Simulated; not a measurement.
# Ba2NaF6Sc, a composed functional: a self-consistent calculation at fixed positions

Program: an electronic-structure code (development build), plane waves with its own PAW datasets. The cell is a crystal's, with a point defect. It was generated, and needn't be a real material.

## Input

Lengths are in Å, energies in eV and positions fractional. Keys for the starting density, mixing and convergence are left out.

```yaml
crystal:
  lattice:
    - [0.035648, 4.171049, 4.228334]
    - [4.150634, 0.038008, 4.225974]
    - [4.16109, 4.179145, 0.027552]
  atoms:
    - { symbol: Ba, position: [0.215556, 0.27667, 0.225029] }
    - { symbol: Ba, position: [0.732766, 0.745175, 0.746201] }
    - { symbol: Na, position: [0.985584, 0.972469, 0.006441] }
    - { symbol: F, position: [0.755716, 0.236328, 0.247208] }
    - { symbol: F, position: [0.280608, 0.730589, 0.188456] }
    - { symbol: F, position: [0.238168, 0.758147, 0.760092] }
    - { symbol: F, position: [0.72364, 0.272225, 0.762875] }
    - { symbol: F, position: [0.234822, 0.216746, 0.751742] }
    - { symbol: F, position: [0.753407, 0.747998, 0.261075] }
    - { symbol: Sc, position: [0.504187, 0.535758, 0.453575] }
kpoints:
  mp_grid: { grid: [4, 4, 4], shift: [0.5, 0.0, 0.0] }
magnetization:
  spin_polarized: false
scf:
  occupations: { method: fermi_dirac, width: 0.0207 }
  lower_state_search: "off"
hamiltonian:
  pseudopotentials: { kind: paw }
  xc: { exchange: r2scan, correlation: pbe }
basis:
  ecutwfc: 500
```

## Result

- Free energy: -20429.9616 eV per cell, -2042.9962 eV per atom (its zero depends on the PAW datasets)
- Energy extrapolated to zero smearing: -20429.9524 eV per cell
- Valence electrons: 82
- k-points at the start of the run: 32
- Spin: not polarised

Electrons near each atom are the smooth valence density's integral over a sphere (radii in Å: Ba 1.40, Na 1.40, F 0.96, Sc 1.40). The spheres may overlap, only waves up to 11 Å⁻¹ are summed, and the values aren't ionic charges.

| Atom | Electrons |
|---|---|
| Ba 1 | 7.41 |
| Ba 2 | 7.42 |
| Na 3 | 9.46 |
| F 4 | 6.78 |
| F 5 | 6.80 |
| F 6 | 6.79 |
| F 7 | 6.77 |
| F 8 | 6.75 |
| F 9 | 6.83 |
| Sc 10 | 10.03 |

Long-wave Fourier components of the smooth valence density, as its integral over the cell times exp(-iG·r), in electrons:

| h k l | d, Å | Re | Im |
|---|---|---|---|
| 1 1 1 | 4.853 | 4.24 | 1.88 |
| 0 0 1 | 4.811 | 3.59 | -2.18 |
| 1 0 0 | 4.797 | -0.86 | 1.03 |
| 0 1 0 | 4.794 | -1.35 | 3.50 |
| 1 1 0 | 4.213 | 16.9 | -2.78 |
| 1 0 1 | 4.156 | 17.3 | -2.05 |
| 0 1 1 | 4.138 | 16.0 | 3.89 |
| 2 1 1 | 2.969 | 8.51 | 1.96 |
| 1 2 1 | 2.961 | 8.23 | 0.75 |
| 1 1 2 | 2.949 | 9.05 | 3.12 |
| 0 1 -1 | 2.948 | 7.78 | -2.24 |
| 1 0 -1 | 2.943 | 7.17 | -3.60 |
| 1 -1 0 | 2.916 | 8.49 | 1.33 |
| 2 2 1 | 2.545 | -1.35 | 3.46 |

This state isn't known to be the ground state.
